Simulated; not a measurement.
# Cd2Sb2Ca, r2SCAN: a self-consistent calculation at fixed positions

Program: an electronic-structure code (development build), plane waves with its own PAW datasets. The cell is strained, with displaced atoms. It was generated, and needn't be a real material.

## Input

Lengths are in Å, energies in eV and positions fractional. Keys for the starting density, mixing and convergence are left out.

```yaml
crystal:
  lattice:
    - [2.318399, 4.06841, -0.027203]
    - [-2.341464, 4.081726, -0.012485]
    - [-0.024051, -0.037443, 7.322897]
  atoms:
    - { symbol: Cd, position: [0.334886, 0.341343, 0.63974] }
    - { symbol: Cd, position: [0.692325, 0.638521, 0.3545] }
    - { symbol: Sb, position: [0.334625, 0.338903, 0.240937] }
    - { symbol: Sb, position: [0.672349, 0.687515, 0.769596] }
    - { symbol: Ca, position: [0.995455, 0.991062, 0.997376] }
kpoints:
  mp_grid: { grid: [5, 5, 3], shift: [0.0, 0.5, 0.0] }
magnetization:
  spin_polarized: false
scf:
  occupations: { method: fermi_dirac }
  lower_state_search: "off"
hamiltonian:
  pseudopotentials: { kind: paw }
  xc: r2scan
basis:
  ecutwfc: 500
```

## Result

- Free energy: -31359.0994 eV per cell, -6271.8199 eV per atom (its zero depends on the PAW datasets)
- Energy extrapolated to zero smearing: -31359.0978 eV per cell
- Valence electrons: 80
- k-points at the start of the run: 38
- Spin: not polarised

Electrons near each atom are the smooth valence density's integral over a sphere (radii in Å: Cd 1.40, Sb 1.40, Ca 1.40). The spheres may overlap, only waves up to 11 Å⁻¹ are summed, and the values aren't ionic charges.

| Atom | Electrons |
|---|---|
| Cd 1 | 18.72 |
| Cd 2 | 18.73 |
| Sb 3 | 13.28 |
| Sb 4 | 13.27 |
| Ca 5 | 8.40 |

Long-wave Fourier components of the smooth valence density, as its integral over the cell times exp(-iG·r), in electrons:

| h k l | d, Å | Re | Im |
|---|---|---|---|
| 0 0 1 | 7.322 | -11.9 | -0.34 |
| 1 1 0 | 4.075 | -20.1 | 2.21 |
| 0 1 0 | 4.055 | -22.0 | 0.06 |
| 1 0 0 | 4.035 | -17.5 | 1.60 |
| 0 0 2 | 3.661 | -20.5 | 1.32 |
| 1 1 -1 | 3.576 | 17.7 | 0.56 |
| 1 0 -1 | 3.550 | 10.2 | 1.60 |
| 0 1 1 | 3.549 | 17.2 | 5.07 |
| 0 1 -1 | 3.546 | 15.8 | -0.93 |
| 1 1 1 | 3.546 | 10.0 | -1.48 |
| 1 0 1 | 3.518 | 16.6 | -0.63 |
| 1 1 -2 | 2.737 | -7.50 | 1.14 |
| 1 0 -2 | 2.726 | 39.8 | -2.54 |
| 0 1 2 | 2.718 | -6.51 | -1.88 |

This state isn't known to be the ground state.
